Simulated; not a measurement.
# Co, PBE with spin-orbit coupling: a self-consistent calculation at fixed positions

Program: an electronic-structure code (development build), plane waves with its own PAW datasets. The cell is a known structure type with other elements put in, at an estimated volume. It was generated, and needn't be a real material.

## Input

Lengths are in Å, energies in eV and positions fractional. Keys for the starting density, mixing and convergence are left out.

```yaml
crystal:
  lattice:
    - [0.0, 1.788806, 1.788806]
    - [1.788806, 0.0, 1.788806]
    - [1.788806, 1.788806, 0.0]
  atoms:
    - { symbol: Co, position: [0.0, 0.0, 0.0], spin: 3, spin_axis: [0.4935, -0.51791, 0.69873] }
kpoints:
  mp_grid: { grid: [8, 8, 8], shift: [0.0, 0.0, 0.0] }
magnetization:
  noncollinear: true
  spin_orbit: true
scf:
  occupations: { method: fermi_dirac }
hamiltonian:
  pseudopotentials: { kind: paw_fr }
  xc: pbe
basis:
  ecutwfc: 420
```

## Result

- Free energy: -5126.3994 eV per cell, -5126.3994 eV per atom (its zero depends on the PAW datasets)
- Energy extrapolated to zero smearing: -5126.3796 eV per cell
- Valence electrons: 17
- k-points at the start of the run: 260
- Spin: spinor wavefunctions
- Total spin moment of the cell: about (0.8, -0.9, 1.2) μB

Electrons near each atom are the smooth valence density's integral over a sphere (radii in Å: Co 1.39). The spheres may overlap, only waves up to 11 Å⁻¹ are summed, and the values aren't ionic charges. The spin moments are the program's own, under a smooth weight round each atom that overlaps its neighbours', so an atom can show some of a neighbour's spin and they needn't add up to the total.

| Atom | Electrons | Spin moment (x, y, z), μB |
|---|---|---|
| Co 1 | 16.87 | 0.84, -0.88, 1.19 |

Long-wave Fourier components of the smooth valence density, as its integral over the cell times exp(-iG·r), in electrons:

| h k l | d, Å | Re | Im |
|---|---|---|---|
| 0 0 1 | 2.066 | 9.77 | 0.00 |
| 0 1 0 | 2.066 | 9.77 | 0.00 |
| 1 0 0 | 2.066 | 9.77 | 0.00 |
| 1 1 1 | 2.066 | 9.77 | 0.00 |
| 0 1 1 | 1.789 | 8.59 | 0.00 |
| 1 0 1 | 1.789 | 8.59 | 0.00 |
| 1 1 0 | 1.789 | 8.59 | 0.00 |
| 0 1 -1 | 1.265 | 5.56 | 0.00 |
| 1 0 -1 | 1.265 | 5.56 | 0.00 |
| 1 1 2 | 1.265 | 5.56 | 0.00 |
| 1 2 1 | 1.265 | 5.56 | 0.00 |
| 1 -1 0 | 1.265 | 5.56 | 0.00 |
| 2 1 1 | 1.265 | 5.56 | 0.00 |
| 0 1 2 | 1.079 | 4.12 | 0.00 |

This state isn't known to be the ground state.
